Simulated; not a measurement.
# La2, RPBE with spin-orbit coupling: a self-consistent calculation at fixed positions

Program: an electronic-structure code (development build), plane waves with its own PAW datasets. The cell is a known structure type with other elements put in, at an estimated volume. It was generated, and needn't be a real material.

## Input

Lengths are in Å, energies in eV and positions fractional. Keys for the starting density, mixing and convergence are left out.

```yaml
crystal:
  lattice:
    - [1.93879, 3.358082, 0.0]
    - [-1.93879, 3.358082, 0.0]
    - [0.0, 0.0, 6.087893]
  atoms:
    - { symbol: La, position: [0.33333, 0.33334, 0.25] }
    - { symbol: La, position: [0.66666, 0.66667, 0.75] }
kpoints:
  mp_grid: { grid: [5, 5, 3], shift: [0.0, 0.0, 0.0] }
magnetization:
  noncollinear: true
  spin_orbit: true
scf:
  occupations: { method: fermi_dirac }
hamiltonian:
  pseudopotentials: { kind: paw_fr }
  xc: rpbe
basis:
  ecutwfc: 420
```

## Result

- Free energy: -12530.1330 eV per cell, -6265.0665 eV per atom (its zero depends on the PAW datasets)
- Energy extrapolated to zero smearing: -12530.0705 eV per cell
- Valence electrons: 22
- k-points at the start of the run: 10
- Spin: spinor wavefunctions, with every site's spin moment under 0.01 μB

Electrons near each atom are the smooth valence density's integral over a sphere (radii in Å: La 1.40). The spheres may overlap, only waves up to 11 Å⁻¹ are summed, and the values aren't ionic charges.

| Atom | Electrons |
|---|---|
| La 1 | 8.22 |
| La 2 | 8.22 |

Long-wave Fourier components of the smooth valence density, as its integral over the cell times exp(-iG·r), in electrons:

| h k l | d, Å | Re | Im |
|---|---|---|---|
| 1 0 0 | 3.358 | -4.70 | 0.00 |
| 0 1 0 | 3.358 | -4.70 | 0.00 |
| 1 1 0 | 3.358 | -4.70 | 0.00 |
| 0 0 2 | 3.044 | -8.02 | 0.00 |
| 1 0 1 | 2.940 | -6.59 | 0.00 |
| 1 0 -1 | 2.940 | 6.59 | 0.00 |
| 0 1 1 | 2.940 | -6.59 | 0.00 |
| 0 1 -1 | 2.940 | 6.59 | 0.00 |
| 1 1 1 | 2.940 | 6.59 | 0.00 |
| 1 1 -1 | 2.940 | -6.59 | 0.00 |
| 1 0 2 | 2.255 | 2.21 | 0.00 |
| 1 0 -2 | 2.255 | 2.21 | 0.00 |
| 0 1 2 | 2.255 | 2.21 | 0.00 |
| 0 1 -2 | 2.255 | 2.21 | 0.00 |

This state isn't known to be the ground state.
